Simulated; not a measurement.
# Sr4O12N2H6, a composed functional: a self-consistent calculation at fixed positions

Program: an electronic-structure code (development build), plane waves with its own PAW datasets. The cell is a slab in vacuum. It was generated, and needn't be a real material.

## Input

Lengths are in Å, energies in eV and positions fractional. Keys for the starting density, mixing and convergence are left out.

```yaml
crystal:
  lattice:
    - [7.426132, 0.0, 0.0]
    - [2.868232, 5.899419, 0.0]
    - [0.0, 0.0, 22.50402492]
  atoms:
    - { symbol: Sr, position: [0.518611, 0.754691, 0.4387329] }
    - { symbol: Sr, position: [0.263949, 0.873534, 0.57368523] }
    - { symbol: Sr, position: [0.272522, 0.370051, 0.39363621] }
    - { symbol: Sr, position: [0.029558, 0.499238, 0.52621304] }
    - { symbol: O, position: [0.153856, 0.028666, 0.3792694] }
    - { symbol: O, position: [0.939364, 0.149601, 0.50495991] }
    - { symbol: O, position: [0.645248, 0.291199, 0.46188836] }
    - { symbol: O, position: [0.360599, 0.431256, 0.59326419] }
    - { symbol: O, position: [0.761334, 0.928198, 0.48395902] }
    - { symbol: O, position: [0.507411, 0.063287, 0.61430783] }
    - { symbol: "N", position: [0.766978, 0.132751, 0.4873802] }
    - { symbol: "N", position: [0.520375, 0.262243, 0.62112732] }
    - { symbol: O, position: [0.882538, 0.516455, 0.4221158] }
    - { symbol: O, position: [0.636612, 0.642467, 0.5500295] }
    - { symbol: O, position: [0.29054, 0.128198, 0.48920427] }
    - { symbol: O, position: [0.046898, 0.292541, 0.62228979] }
    - { symbol: O, position: [0.241802, 0.661195, 0.47676507] }
    - { symbol: O, position: [0.970889, 0.793875, 0.60703923] }
    - { symbol: H, position: [0.902787, 0.358265, 0.42406448] }
    - { symbol: H, position: [0.645107, 0.497977, 0.55612238] }
    - { symbol: H, position: [0.670846, 0.027097, 0.37771021] }
    - { symbol: H, position: [0.413478, 0.145951, 0.50728184] }
    - { symbol: H, position: [0.127952, 0.800773, 0.46357457] }
    - { symbol: H, position: [0.882329, 0.928735, 0.58778837] }
kpoints:
  mp_grid: { grid: [3, 3, 1], shift: [0.5, 0.0, 0.0] }
magnetization:
  spin_polarized: false
scf:
  occupations: { method: fermi_dirac }
  lower_state_search: "off"
hamiltonian:
  pseudopotentials: { kind: paw }
  xc: { exchange: rpw86, correlation: lda }
efield:
  axis: 3
  dipole_correction: true
basis:
  ecutwfc: 420
```

## Result

- Free energy: -22356.1027 eV per cell, -931.5043 eV per atom (its zero depends on the PAW datasets)
- Energy extrapolated to zero smearing: -22355.7308 eV per cell
- Valence electrons: 128
- k-points at the start of the run: 5
- Spin: not polarised

Electrons near each atom are the smooth valence density's integral over a sphere (radii in Å: Sr 1.40, O 0.95, N 1.02, H 0.66). The spheres may overlap, only waves up to 11 Å⁻¹ are summed, and the values aren't ionic charges.

| Atom | Electrons |
|---|---|
| Sr 1 | 8.04 |
| Sr 2 | 8.02 |
| Sr 3 | 7.95 |
| Sr 4 | 8.10 |
| O 5 | 5.32 |
| O 6 | 5.73 |
| O 7 | 6.12 |
| O 8 | 5.71 |
| O 9 | 5.76 |
| O 10 | 5.67 |
| N 11 | 6.27 |
| N 12 | 5.22 |
| O 13 | 5.81 |
| O 14 | 5.82 |
| O 15 | 5.79 |
| O 16 | 5.25 |
| O 17 | 5.86 |
| O 18 | 5.72 |
| H 19 | 1.03 |
| H 20 | 1.17 |
| H 21 | 0.55 |
| H 22 | 0.89 |
| H 23 | 1.03 |
| H 24 | 1.13 |

Long-wave Fourier components of the smooth valence density, as its integral over the cell times exp(-iG·r), in electrons:

| h k l | d, Å | Re | Im |
|---|---|---|---|
| 0 0 1 | 22.504 | -112 | 5.84 |
| 0 0 2 | 11.252 | 72.9 | -7.95 |
| 0 0 3 | 7.501 | -27.7 | 4.63 |
| 1 0 0 | 6.679 | 1.42 | -10.2 |
| 1 0 1 | 6.403 | -1.66 | 5.52 |
| 1 0 -1 | 6.403 | -1.09 | 8.10 |
| 0 1 0 | 5.899 | 0.70 | -7.16 |
| 1 1 0 | 5.877 | -5.86 | 0.62 |
| 1 0 2 | 5.743 | 0.50 | 2.74 |
| 1 0 -2 | 5.743 | 2.43 | 0.08 |
| 0 1 1 | 5.707 | 0.09 | 5.98 |
| 0 1 -1 | 5.707 | -0.20 | 3.07 |
| 1 1 1 | 5.686 | -2.42 | 0.00 |
| 1 1 -1 | 5.686 | 10.1 | 0.49 |

This state isn't known to be the ground state.
